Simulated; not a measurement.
# HgClH3, r2SCANh: a self-consistent calculation at fixed positions

Program: an electronic-structure code (development build), plane waves with its own PAW datasets. The system is an isolated atom, molecule or cluster in a periodic box.

## Input

Lengths are in Å, energies in eV and positions fractional. Keys for the starting density, mixing and convergence are left out.

```yaml
crystal:
  lattice:
    - [13.790174, 0.0, 0.0]
    - [0.0, 13.790174, 0.0]
    - [0.0, 0.0, 13.790174]
  atoms:
    - { symbol: Hg, position: [0.5, 0.5, 0.5] }
    - { symbol: Cl, position: [0.592640685, 0.592640685, 0.592640685] }
    - { symbol: H, position: [0.56644389, 0.43355611, 0.43355611] }
    - { symbol: H, position: [0.43355611, 0.56644389, 0.43355611] }
    - { symbol: H, position: [0.43355611, 0.43355611, 0.56644389] }
kpoints:
  mp_grid: { grid: [1, 1, 1], shift: [0, 0, 0] }
magnetization:
  spin_polarized: false
scf:
  occupations: { method: fermi_dirac }
hamiltonian:
  pseudopotentials: { kind: paw }
  xc: r2scanh
basis:
  ecutwfc: 500
```

## Result

- Free energy: -14952.2769 eV per cell, -2990.4554 eV per atom (its zero depends on the PAW datasets)
- Valence electrons: 30
- Spin: not polarised

Electrons near each atom are the smooth valence density's integral over a sphere (radii in Å: Hg 1.40, Cl 1.28, H 0.66). The spheres may overlap, only waves up to 11 Å⁻¹ are summed, and the values aren't ionic charges.

| Atom | Electrons |
|---|---|
| Hg 1 | 19.16 |
| Cl 2 | 6.26 |
| H 3 | 0.66 |
| H 4 | 0.66 |
| H 5 | 0.66 |

Long-wave Fourier components of the smooth valence density, as its integral over the cell times exp(-iG·r), in electrons:

| h k l | d, Å | Re | Im |
|---|---|---|---|
| 0 0 1 | 13.790 | -27.8 | 3.39 |
| 0 1 0 | 13.790 | -27.8 | 3.39 |
| 1 0 0 | 13.790 | -27.8 | 3.39 |
| 0 1 1 | 9.751 | 24.0 | -5.38 |
| 0 1 -1 | 9.751 | 27.8 | 0.00 |
| 1 0 1 | 9.751 | 24.0 | -5.38 |
| 1 0 -1 | 9.751 | 27.8 | 0.00 |
| 1 1 0 | 9.751 | 24.0 | -5.38 |
| 1 -1 0 | 9.751 | 27.8 | 0.00 |
| 1 1 1 | 7.962 | -19.8 | 5.15 |
| 1 1 -1 | 7.962 | -25.8 | 3.39 |
| 1 -1 1 | 7.962 | -25.8 | 3.39 |
| 1 -1 -1 | 7.962 | -25.8 | -3.39 |
| 0 0 2 | 6.895 | 22.2 | -5.00 |

This state isn't known to be the ground state.
